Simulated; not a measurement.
# Bi2PO8, a composed functional: a self-consistent calculation at fixed positions

Program: an electronic-structure code (development build), plane waves with its own PAW datasets. The cell is a crystal's, with a point defect. It was generated, and needn't be a real material.

## Input

Lengths are in Å, energies in eV and positions fractional. Keys for the starting density, mixing and convergence are left out.

```yaml
crystal:
  lattice:
    - [5.077741, -0.063003, 0.030489]
    - [-0.091148, 7.038274, 0.114677]
    - [-0.508544, 0.082717, 4.717698]
  atoms:
    - { symbol: Bi, position: [0.164214, 0.00034, 0.174277] }
    - { symbol: Bi, position: [0.849132, 0.508358, 0.837427] }
    - { symbol: P, position: [0.327287, 0.493432, 0.336987] }
    - { symbol: O, position: [0.25917, 0.348874, 0.141805] }
    - { symbol: O, position: [0.759269, 0.826125, 0.868064] }
    - { symbol: O, position: [0.106782, 0.653299, 0.258661] }
    - { symbol: O, position: [0.911976, 0.170936, 0.740495] }
    - { symbol: O, position: [0.610522, 0.568603, 0.242025] }
    - { symbol: O, position: [0.41604, 0.057861, 0.712151] }
    - { symbol: O, position: [0.300827, 0.452531, 0.630134] }
    - { symbol: O, position: [0.695091, 0.961684, 0.396916] }
kpoints:
  mp_grid: { grid: [4, 3, 4], shift: [0.0, 0.0, 0.0] }
magnetization:
  spin_polarized: false
scf:
  occupations: { method: tetrahedron }
  lower_state_search: "off"
hamiltonian:
  pseudopotentials: { kind: paw }
  xc: { exchange: { rpw86: 0.39, pbe: 0.61 }, correlation: pbe }
basis:
  ecutwfc: 420
```

## Result

- Free energy: -30162.6996 eV per cell, -2742.0636 eV per atom (its zero depends on the PAW datasets)
- Valence electrons: 83
- k-points at the start of the run: 26
- Spin: not polarised

Electrons near each atom are the smooth valence density's integral over a sphere (radii in Å: Bi 1.40, P 1.39, O 0.95). The spheres may overlap, only waves up to 11 Å⁻¹ are summed, and the values aren't ionic charges.

| Atom | Electrons |
|---|---|
| Bi 1 | 12.31 |
| Bi 2 | 12.40 |
| P 3 | 10.41 |
| O 4 | 6.02 |
| O 5 | 5.28 |
| O 6 | 5.79 |
| O 7 | 5.27 |
| O 8 | 5.73 |
| O 9 | 5.20 |
| O 10 | 5.96 |
| O 11 | 5.18 |

Long-wave Fourier components of the smooth valence density, as its integral over the cell times exp(-iG·r), in electrons:

| h k l | d, Å | Re | Im |
|---|---|---|---|
| 0 1 0 | 7.034 | -5.00 | 0.61 |
| 1 0 0 | 5.051 | 7.32 | -3.33 |
| 0 0 1 | 4.719 | 6.61 | -2.76 |
| 1 -1 0 | 4.146 | 9.27 | -2.42 |
| 1 1 0 | 4.061 | -9.22 | -1.64 |
| 0 1 1 | 3.979 | 5.84 | -1.57 |
| 0 1 -1 | 3.861 | -8.70 | 4.12 |
| 1 0 -1 | 3.635 | 24.5 | 0.30 |
| 0 2 0 | 3.517 | 26.2 | -2.75 |
| 1 0 1 | 3.287 | -7.45 | 2.95 |
| 1 -1 -1 | 3.285 | 6.37 | -1.26 |
| 1 1 -1 | 3.177 | -6.69 | -0.41 |
| 1 1 1 | 2.988 | 0.18 | -18.9 |
| 1 -1 1 | 2.968 | 1.75 | -18.1 |

This state isn't known to be the ground state.
